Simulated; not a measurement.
# BeSe, a composed functional: a self-consistent calculation at fixed positions

Program: an electronic-structure code (development build), plane waves with its own PAW datasets. The cell is a known structure type with other elements put in, at an estimated volume. It was generated, and needn't be a real material.

## Input

Lengths are in Å, energies in eV and positions fractional. Keys for the starting density, mixing and convergence are left out.

```yaml
crystal:
  lattice:
    - [0.0, 2.594453, 2.594453]
    - [2.594453, 0.0, 2.594453]
    - [2.594453, 2.594453, 0.0]
  atoms:
    - { symbol: Be, position: [0.0, 0.0, 0.0] }
    - { symbol: Se, position: [0.25, 0.25, 0.25] }
kpoints:
  mp_grid: { grid: [6, 6, 6], shift: [0.0, 0.0, 0.0] }
magnetization:
  spin_polarized: false
scf:
  occupations: { method: fermi_dirac }
  lower_state_search: "off"
hamiltonian:
  pseudopotentials: { kind: paw }
  xc:
    exchange: { pbe: { weight: 1.0, kappa: 0.846, mu: 0.1307 } }
    correlation: pbesol
basis:
  ecutwfc: 420
```

## Result

- Free energy: -5520.6709 eV per cell, -2760.3354 eV per atom (its zero depends on the PAW datasets)
- Energy extrapolated to zero smearing: -5520.6709 eV per cell
- Valence electrons: 18
- k-points at the start of the run: 16
- Spin: not polarised

Electrons near each atom are the smooth valence density's integral over a sphere (radii in Å: Be 1.31, Se 1.40). The spheres may overlap, only waves up to 11 Å⁻¹ are summed, and the values aren't ionic charges.

| Atom | Electrons |
|---|---|
| Be 1 | 2.07 |
| Se 2 | 15.19 |

Long-wave Fourier components of the smooth valence density, as its integral over the cell times exp(-iG·r), in electrons:

| h k l | d, Å | Re | Im |
|---|---|---|---|
| 0 0 1 | 2.996 | 0.53 | -10.9 |
| 0 1 0 | 2.996 | 0.53 | -10.9 |
| 1 0 0 | 2.996 | 0.53 | -10.9 |
| 1 1 1 | 2.996 | 0.53 | 10.9 |
| 0 1 1 | 2.595 | -9.51 | 0.00 |
| 1 0 1 | 2.595 | -9.51 | 0.00 |
| 1 1 0 | 2.595 | -9.51 | 0.00 |
| 0 1 -1 | 1.835 | 7.08 | 0.00 |
| 1 0 -1 | 1.835 | 7.08 | 0.00 |
| 1 1 2 | 1.835 | 7.08 | 0.00 |
| 1 -1 0 | 1.835 | 7.08 | 0.00 |
| 1 2 1 | 1.835 | 7.08 | 0.00 |
| 2 1 1 | 1.835 | 7.08 | 0.00 |
| 0 1 2 | 1.565 | -0.11 | 5.87 |

This state isn't known to be the ground state.
